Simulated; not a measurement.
# EuMnO3, PBEsol +U: a self-consistent calculation at fixed positions

Program: an electronic-structure code (development build), plane waves with its own PAW datasets. The cell is a known structure type with other elements put in, at an estimated volume. It was generated, and needn't be a real material.

## Input

Lengths are in Å, energies in eV and positions fractional. Keys for the starting density, mixing and convergence are left out.

```yaml
crystal:
  lattice:
    - [4.01883339, 0.0, 0.0]
    - [0.0, 4.01883339, 0.0]
    - [0.0, 0.0, 4.01883339]
  symmetry: { detect: false, time_reversal: true }
  atoms:
    - { symbol: Eu, position: [0.5, 0.5, 0.5], spin: 7.0 }
    - { symbol: Mn, position: [0.0, 0.0, 0.0], spin: 4.5 }
    - { symbol: O, position: [0.5, 0.0, 0.0] }
    - { symbol: O, position: [0.0, 0.5, 0.0] }
    - { symbol: O, position: [0.0, 0.0, 0.5] }
kpoints:
  mp_grid: { grid: [5, 5, 5], shift: [0.0, 0.0, 0.0] }
magnetization:
  spin_polarized: true
scf:
  occupations: { method: methfessel_paxton, width: 0.0377 }
  lower_state_search: standard
hamiltonian:
  pseudopotentials: { kind: paw }
  xc: pbesol
  hubbard:
    projectors: all-electron-ortho-atomic
    sites:
      - { species: Eu, l: f, u_eff: 3.33 }
      - { species: Mn, l: d, u_eff: 6.71 }
      - { species: O, l: p, u_eff: 0.0 }
    v: [{ species: [Eu, O], l: [f, p], v: 1.24, r_cut: 3.41 }]
basis:
  ecutwfc: 420
```

## Result

- Free energy: -14215.7498 eV per cell, -2843.1500 eV per atom (its zero depends on the PAW datasets)
- Energy extrapolated to zero smearing: -14215.7495 eV per cell
- Valence electrons: 50
- k-points at the start of the run: 63
- Spin: collinear
- Total spin moment of the cell: about 10.0 μB

Electrons near each atom are the smooth valence density's integral over a sphere (radii in Å: Eu 1.40, Mn 1.40, O 0.95). The spheres may overlap, only waves up to 11 Å⁻¹ are summed, and the values aren't ionic charges. The spin moments are the program's own, from other spheres that don't overlap.

| Atom | Electrons | Spin moment, μB |
|---|---|---|
| Eu 1 | 14.54 | 6.46 |
| Mn 2 | 14.87 | 3.62 |
| O 3 | 5.60 | -0.26 |
| O 4 | 5.61 | -0.20 |
| O 5 | 5.60 | -0.26 |

Long-wave Fourier components of the smooth valence density, as its integral over the cell times exp(-iG·r), in electrons:

| h k l | d, Å | Re | Im |
|---|---|---|---|
| 0 0 1 | 4.019 | 5.06 | 0.00 |
| 0 1 0 | 4.019 | 5.02 | 0.00 |
| 1 0 0 | 4.019 | 5.06 | 0.00 |
| 0 1 1 | 2.842 | 14.7 | 0.00 |
| 0 1 -1 | 2.842 | 14.7 | 0.00 |
| 1 0 1 | 2.842 | 14.7 | 0.00 |
| 1 0 -1 | 2.842 | 14.7 | 0.00 |
| 1 1 0 | 2.842 | 14.7 | 0.00 |
| 1 -1 0 | 2.842 | 14.7 | 0.00 |
| 1 1 1 | 2.320 | -9.61 | 0.00 |
| 1 1 -1 | 2.320 | -9.61 | 0.00 |
| 1 -1 1 | 2.320 | -9.61 | 0.00 |
| 1 -1 -1 | 2.320 | -9.61 | 0.00 |
| 0 0 2 | 2.009 | 22.5 | 0.00 |

This state isn't known to be the ground state.
